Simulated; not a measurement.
# AmO2, r2SCAN +U with spin-orbit coupling: a self-consistent calculation at fixed positions

Program: an electronic-structure code (development build), plane waves with its own PAW datasets. The cell is a known structure type with other elements put in, at an estimated volume. It was generated, and needn't be a real material.

## Input

Lengths are in Å, energies in eV and positions fractional. Keys for the starting density, mixing and convergence are left out.

```yaml
crystal:
  lattice:
    - [0.0, 2.69752756, 2.69752756]
    - [2.69752756, 0.0, 2.69752756]
    - [2.69752756, 2.69752756, 0.0]
  atoms:
    - { symbol: Am, position: [0.0, 0.0, 0.0] }
    - { symbol: O, position: [0.25, 0.25, 0.25] }
    - { symbol: O, position: [0.75, 0.75, 0.75] }
kpoints:
  mp_grid: { grid: [6, 6, 6], shift: [0.0, 0.0, 0.0] }
magnetization:
  noncollinear: true
  spin_orbit: true
scf:
  occupations: { method: gaussian, width: 0.0247 }
hamiltonian:
  pseudopotentials: { kind: paw_fr }
  xc: r2scan
  hubbard:
    projectors: all-electron-ortho-atomic
    sites: [{ species: Am, l: f, u_eff: 5.8 }]
basis:
  ecutwfc: 500
```

## Result

- Free energy: -16730.4729 eV per cell, -5576.8243 eV per atom (its zero depends on the PAW datasets)
- Energy extrapolated to zero smearing: -16730.4725 eV per cell
- Valence electrons: 29
- k-points at the start of the run: 112 (the crystal's symmetry wasn't imposed)
- Spin: spinor wavefunctions, with every site's spin moment under 0.01 μB

Electrons near each atom are the smooth valence density's integral over a sphere (radii in Å: Am 1.40, O 0.95). The spheres may overlap, only waves up to 11 Å⁻¹ are summed, and the values aren't ionic charges.

| Atom | Electrons |
|---|---|
| Am 1 | 14.30 |
| O 2 | 5.74 |
| O 3 | 5.74 |

Eigenvalues of the Hubbard occupation matrices (spin and orbital together):

- Am 1 5f: 0.03 0.03 0.03 0.03 0.03 0.03 0.09 0.09 0.80 0.80 0.98 0.98 0.99 0.99

Long-wave Fourier components of the smooth valence density, as the integral over the cell of the density times exp(-iG·r), in electrons:

| h k l | d, Å | Re | Im |
|---|---|---|---|
| 0 0 1 | 3.115 | 8.88 | 0.00 |
| 0 1 0 | 3.115 | 8.88 | 0.00 |
| 1 0 0 | 3.115 | 8.88 | 0.00 |
| 1 1 1 | 3.115 | 8.88 | 0.00 |
| 0 1 1 | 2.697 | -0.97 | 0.00 |
| 1 0 1 | 2.697 | -0.99 | 0.00 |
| 1 1 0 | 2.697 | -0.99 | 0.00 |
| 0 1 -1 | 1.907 | 9.80 | 0.00 |
| 1 0 -1 | 1.907 | 9.75 | 0.00 |
| 1 1 2 | 1.907 | 9.75 | 0.00 |
| 1 2 1 | 1.907 | 9.75 | 0.00 |
| 1 -1 0 | 1.907 | 9.75 | 0.00 |
| 2 1 1 | 1.907 | 9.85 | 0.00 |
| 0 1 2 | 1.627 | 2.65 | 0.00 |

A later search on this cell and these settings reached a state 1169 meV per atom lower, so the state above isn't the ground state. An open f shell has many self-consistent states, and a run often ends in a higher one.
